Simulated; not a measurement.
# O2LiCr, a composed functional: a self-consistent calculation at fixed positions

Program: an electronic-structure code (development build), plane waves with its own PAW datasets. The cell is strained, with displaced atoms. It was generated, and needn't be a real material.

## Input

Lengths are in Å, energies in eV and positions fractional. Keys for the starting density, mixing and convergence are left out.

```yaml
crystal:
  lattice:
    - [3.002075, 0.061407, -0.008454]
    - [-1.447858, 2.537329, -0.048907]
    - [-0.049472, -1.813755, 4.832456]
  atoms:
    - { symbol: O, position: [0.247525, 0.475751, 0.70995] }
    - { symbol: O, position: [0.727831, 0.487495, 0.265844] }
    - { symbol: Li, position: [0.995725, 0.975103, 0.982093] }
    - { symbol: Cr, position: [0.504827, 0.982999, 0.496508], spin: 3.0 }
kpoints:
  mp_grid: { grid: [4, 5, 2], shift: [0, 0, 0] }
magnetization:
  spin_polarized: true
scf:
  occupations: { method: fermi_dirac }
hamiltonian:
  pseudopotentials: { kind: paw }
  xc:
    exchange: hjs_pbesol
    correlation: pbesol
    exx: { coeff: 0.25, omega: 0.224 }
basis:
  ecutwfc: 420
```

## Result

The hybrid ran on the mesh above. Its free energy and density were then corrected to a 7×7×4 mesh, by adding the change that a PBEsol run showed between the two meshes.

- Free energy: -4689.2929 eV per cell, -1172.3232 eV per atom (its zero depends on the PAW datasets)
- Valence electrons: 29
- k-points at the start of the run: 22
- Spin: collinear
- Total spin moment of the cell: about 3.0 μB

Electrons near each atom are the smooth valence density's integral over a sphere (radii in Å: O 0.95, Li 1.40, Cr 1.40). The spheres may overlap, only waves up to 11 Å⁻¹ are summed, and the values aren't ionic charges. The spin moments are the program's own, from other spheres that don't overlap.

| Atom | Electrons | Spin moment, μB |
|---|---|---|
| O 1 | 5.77 | 0.02 |
| O 2 | 5.74 | 0.01 |
| Li 3 | 3.14 | 0.00 |
| Cr 4 | 13.94 | 2.45 |

Long-wave Fourier components of the smooth valence density, as the integral over the cell of the density times exp(-iG·r), in electrons:

| h k l | d, Å | Re | Im |
|---|---|---|---|
| 0 0 1 | 4.794 | -11.1 | -0.15 |
| 1 0 0 | 2.582 | -7.15 | 0.25 |
| 0 1 -1 | 2.543 | -5.40 | -0.57 |
| 1 -1 0 | 2.498 | -5.60 | 0.86 |
| 1 0 -1 | 2.497 | 2.15 | -0.59 |
| 1 -1 1 | 2.412 | 1.94 | -1.24 |
| 0 0 2 | 2.397 | 2.50 | -0.36 |
| 0 1 0 | 2.384 | 1.97 | 0.23 |
| 0 1 -2 | 2.130 | 14.9 | 0.11 |
| 1 0 1 | 2.101 | 14.8 | 1.13 |
| 1 -1 -1 | 2.061 | 14.2 | -2.13 |
| 1 0 -2 | 1.969 | -2.68 | 0.02 |
| 1 -1 2 | 1.922 | -3.45 | 0.89 |
| 0 1 1 | 1.876 | -3.59 | -0.19 |

This state isn't known to be the ground state. The atoms' spin moments are those before the correction to the finer mesh. A hybrid can settle in a wrong state on a partly filled d or f shell, so these values are doubtful.
